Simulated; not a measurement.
# In2Sb4S8Br2, PBE: a self-consistent calculation at fixed positions

Program: an electronic-structure code (development build), plane waves with its own PAW datasets. The cell is strained, with displaced atoms. It was generated, and needn't be a real material.

## Input

Lengths are in Å, energies in eV and positions fractional. Keys for the starting density, mixing and convergence are left out.

```yaml
crystal:
  lattice:
    - [0.009096, 3.866052, 0.003069]
    - [9.870855, -1.909296, -0.055311]
    - [-4.260456, 1.914564, -10.465212]
  atoms:
    - { symbol: In, position: [0.340286, 0.107806, 0.434148] }
    - { symbol: In, position: [0.668397, 0.895166, 0.566813] }
    - { symbol: Sb, position: [0.062047, 0.314609, 0.221224] }
    - { symbol: Sb, position: [0.951048, 0.689243, 0.785874] }
    - { symbol: Sb, position: [0.698135, 0.31442, 0.902908] }
    - { symbol: Sb, position: [0.29661, 0.687382, 0.09999] }
    - { symbol: S, position: [0.18975, 0.074918, 0.652729] }
    - { symbol: S, position: [0.781981, 0.923609, 0.353598] }
    - { symbol: S, position: [0.325481, 0.514048, 0.870514] }
    - { symbol: S, position: [0.682647, 0.491986, 0.13628] }
    - { symbol: S, position: [0.097251, 0.179224, 0.978232] }
    - { symbol: S, position: [0.920817, 0.824152, 0.01905] }
    - { symbol: S, position: [0.460294, 0.143815, 0.211835] }
    - { symbol: S, position: [0.54891, 0.864519, 0.787735] }
    - { symbol: Br, position: [0.911087, 0.325198, 0.530469] }
    - { symbol: Br, position: [0.097247, 0.668118, 0.459773] }
kpoints:
  mp_grid: { grid: [5, 2, 2], shift: [0.5, 0.5, 0.5] }
magnetization:
  spin_polarized: false
scf:
  occupations: { method: fermi_dirac }
  lower_state_search: "off"
hamiltonian:
  pseudopotentials: { kind: paw }
  xc: pbe
basis:
  ecutwfc: 420
```

## Result

- Free energy: -49923.0237 eV per cell, -3120.1890 eV per atom (its zero depends on the PAW datasets)
- Energy extrapolated to zero smearing: -49923.0235 eV per cell
- Valence electrons: 148
- k-points at the start of the run: 10
- Spin: not polarised

Electrons near each atom are the smooth valence density's integral over a sphere (radii in Å: In 1.40, Sb 1.40, S 1.32, Br 1.40). The spheres may overlap, only waves up to 11 Å⁻¹ are summed, and the values aren't ionic charges.

| Atom | Electrons |
|---|---|
| In 1 | 11.40 |
| In 2 | 11.43 |
| Sb 3 | 12.95 |
| Sb 4 | 12.96 |
| Sb 5 | 12.88 |
| Sb 6 | 12.88 |
| S 7 | 5.32 |
| S 8 | 5.33 |
| S 9 | 5.29 |
| S 10 | 5.27 |
| S 11 | 5.26 |
| S 12 | 5.28 |
| S 13 | 5.31 |
| S 14 | 5.28 |
| Br 15 | 6.07 |
| Br 16 | 6.06 |

Long-wave Fourier components of the smooth valence density, as its integral over the cell times exp(-iG·r), in electrons:

| h k l | d, Å | Re | Im |
|---|---|---|---|
| 0 0 1 | 10.490 | 8.28 | -0.58 |
| 0 1 0 | 9.165 | 2.11 | -0.07 |
| 0 1 -1 | 8.688 | -11.7 | -0.43 |
| 0 1 1 | 5.899 | -41.9 | 1.84 |
| 0 1 -2 | 5.524 | -2.90 | 0.42 |
| 0 0 2 | 5.245 | 6.34 | 1.63 |
| 0 2 -1 | 4.926 | -14.5 | -0.49 |
| 0 2 0 | 4.583 | -26.1 | 0.15 |
| 0 2 -2 | 4.344 | 1.09 | 0.72 |
| 0 1 2 | 3.961 | 19.7 | -0.84 |
| 1 0 0 | 3.778 | 8.86 | -0.72 |
| 1 -1 1 | 3.770 | 8.46 | -1.02 |
| 0 1 -3 | 3.767 | -17.8 | -0.07 |
| 0 2 1 | 3.722 | -19.6 | 0.43 |

This state isn't known to be the ground state.
